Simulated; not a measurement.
# Cd2Cl4Sn6, r2SCAN: a self-consistent calculation at fixed positions

Program: an electronic-structure code (development build), plane waves with its own PAW datasets. The cell is a stack of two films. It was generated, and needn't be a real material.

## Input

Lengths are in Å, energies in eV and positions fractional. Keys for the starting density, mixing and convergence are left out.

```yaml
crystal:
  lattice:
    - [3.55541, 0.000789, -0.002569]
    - [-1.776868, 3.775652, 0.001421]
    - [-0.01806, 0.000901, 24.992416]
  atoms:
    - { symbol: Cd, position: [0.850212, 0.740828, 0.113365] }
    - { symbol: Cd, position: [0.4903, 0.105495, 0.345881] }
    - { symbol: Cl, position: [0.156278, 0.362638, 0.062797] }
    - { symbol: Cl, position: [0.848663, 0.815139, 0.29079] }
    - { symbol: Cl, position: [0.438613, 0.003512, 0.165926] }
    - { symbol: Cl, position: [0.184519, 0.367911, 0.400328] }
    - { symbol: Sn, position: [0.494557, 0.488656, 0.523558] }
    - { symbol: Sn, position: [0.929254, 0.491872, 0.692878] }
    - { symbol: Sn, position: [0.473304, 0.48571, 0.858963] }
    - { symbol: Sn, position: [0.46547, 0.020881, 0.599084] }
    - { symbol: Sn, position: [0.917992, 0.960954, 0.771343] }
    - { symbol: Sn, position: [0.416009, 0.988226, 0.936028] }
kpoints:
  mp_grid: { grid: [6, 5, 1], shift: [0.5, 0.0, 0.0] }
magnetization:
  spin_polarized: false
scf:
  occupations: { method: gaussian, width: 0.2665 }
  lower_state_search: "off"
hamiltonian:
  pseudopotentials: { kind: paw }
  xc: r2scan
basis:
  ecutwfc: 500
```

## Result

- Free energy: -57107.1487 eV per cell, -4758.9291 eV per atom (its zero depends on the PAW datasets)
- Energy extrapolated to zero smearing: -57107.0913 eV per cell
- Valence electrons: 152
- k-points at the start of the run: 15
- Spin: not polarised

Electrons near each atom are the smooth valence density's integral over a sphere (radii in Å: Cd 1.40, Cl 1.28, Sn 1.40). The spheres may overlap, only waves up to 11 Å⁻¹ are summed, and the values aren't ionic charges.

| Atom | Electrons |
|---|---|
| Cd 1 | 18.71 |
| Cd 2 | 18.74 |
| Cl 3 | 6.25 |
| Cl 4 | 6.26 |
| Cl 5 | 6.32 |
| Cl 6 | 6.31 |
| Sn 7 | 12.17 |
| Sn 8 | 12.18 |
| Sn 9 | 12.24 |
| Sn 10 | 12.23 |
| Sn 11 | 12.21 |
| Sn 12 | 12.14 |

Long-wave Fourier components of the smooth valence density, as its integral over the cell times exp(-iG·r), in electrons:

| h k l | d, Å | Re | Im |
|---|---|---|---|
| 0 0 1 | 24.992 | -0.17 | 4.27 |
| 0 0 2 | 12.496 | -5.73 | -1.12 |
| 0 0 3 | 8.331 | 2.19 | -9.80 |
| 0 0 4 | 6.248 | -34.3 | -20.4 |
| 0 0 5 | 4.998 | -25.7 | 35.2 |
| 0 0 6 | 4.165 | -0.62 | 0.95 |
| 0 1 0 | 3.776 | 11.2 | 2.85 |
| 0 1 1 | 3.734 | 5.45 | 6.13 |
| 0 1 -1 | 3.734 | 1.01 | 28.7 |
| 0 1 2 | 3.615 | 9.71 | 4.59 |
| 0 1 -2 | 3.615 | -30.3 | -11.7 |
| 0 0 7 | 3.570 | -8.22 | 8.64 |
| 0 1 3 | 3.439 | 21.8 | -6.47 |
| 0 1 -3 | 3.439 | 12.8 | -25.4 |

This state isn't known to be the ground state.
